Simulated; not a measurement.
# Hg4Na4F6, r2SCAN: a self-consistent calculation at fixed positions

Program: an electronic-structure code (development build), plane waves with its own PAW datasets. The cell is a known structure type with other elements put in, at an estimated volume, with no exact symmetry. It was generated, and needn't be a real material.

## Input

Lengths are in Å, energies in eV and positions fractional. Keys for the starting density, mixing and convergence are left out.

```yaml
crystal:
  lattice:
    - [6.29496588, 0.03801581, -0.01361646]
    - [0.03887769, 6.59298087, 0.06788793]
    - [-2.95729281, 0.04174697, 5.65305608]
  atoms:
    - { symbol: Hg, position: [0.358939, 0.133309, 0.073686] }
    - { symbol: Hg, position: [0.646123, 0.621862, 0.414654] }
    - { symbol: Hg, position: [0.650518, 0.881287, 0.921215] }
    - { symbol: Hg, position: [0.330993, 0.364048, 0.577498] }
    - { symbol: Na, position: [0.135762, 0.828644, 0.409174] }
    - { symbol: Na, position: [0.842193, 0.322558, 0.092493] }
    - { symbol: Na, position: [0.872155, 0.140457, 0.577086] }
    - { symbol: Na, position: [0.143424, 0.664406, 0.894938] }
    - { symbol: F, position: [0.376612, 0.447018, 0.262639] }
    - { symbol: F, position: [0.617008, 0.897284, 0.234543] }
    - { symbol: F, position: [0.551382, 0.55473, 0.685987] }
    - { symbol: F, position: [0.393213, 0.082938, 0.772215] }
    - { symbol: F, position: [0.00857, 0.974787, 0.986333] }
    - { symbol: F, position: [0.989661, 0.540266, 0.5186] }
kpoints:
  mp_grid: { grid: [3, 3, 3], shift: [0.0, 0.5, 0.0] }
magnetization:
  spin_polarized: false
scf:
  occupations: { method: gaussian, width: 0.0318 }
  lower_state_search: "off"
hamiltonian:
  pseudopotentials: { kind: paw }
  xc: r2scan
basis:
  ecutwfc: 500
```

## Result

- Free energy: -66117.4012 eV per cell, -4722.6715 eV per atom (its zero depends on the PAW datasets)
- Energy extrapolated to zero smearing: -66117.3995 eV per cell
- Valence electrons: 158
- k-points at the start of the run: 14
- Spin: not polarised

Electrons near each atom are the smooth valence density's integral over a sphere (radii in Å: Hg 1.40, Na 1.40, F 0.96). The spheres may overlap, only waves up to 11 Å⁻¹ are summed, and the values aren't ionic charges.

| Atom | Electrons |
|---|---|
| Hg 1 | 18.81 |
| Hg 2 | 19.08 |
| Hg 3 | 18.94 |
| Hg 4 | 19.24 |
| Na 5 | 8.22 |
| Na 6 | 8.20 |
| Na 7 | 8.22 |
| Na 8 | 8.26 |
| F 9 | 6.83 |
| F 10 | 6.82 |
| F 11 | 6.95 |
| F 12 | 6.89 |
| F 13 | 6.74 |
| F 14 | 6.78 |

Long-wave Fourier components of the smooth valence density, as its integral over the cell times exp(-iG·r), in electrons:

| h k l | d, Å | Re | Im |
|---|---|---|---|
| 0 1 0 | 6.591 | 0.46 | 1.74 |
| 0 0 1 | 5.646 | -1.72 | 0.37 |
| 1 0 0 | 5.571 | -27.5 | -2.76 |
| 1 0 -1 | 5.424 | -7.16 | -0.74 |
| 0 1 1 | 4.333 | 43.4 | 0.09 |
| 1 1 0 | 4.298 | -21.9 | 6.32 |
| 0 1 -1 | 4.244 | 39.4 | -4.24 |
| 1 -1 0 | 4.213 | 25.4 | 1.18 |
| 1 -1 -1 | 4.189 | -14.5 | -0.13 |
| 1 1 -1 | 4.188 | -6.93 | 3.45 |
| 0 2 0 | 3.296 | 9.19 | -2.30 |
| 1 0 1 | 3.276 | 2.21 | 2.40 |
| 1 0 -2 | 3.186 | 30.4 | 0.34 |
| 2 0 -1 | 3.146 | 0.62 | -3.45 |

This state isn't known to be the ground state.
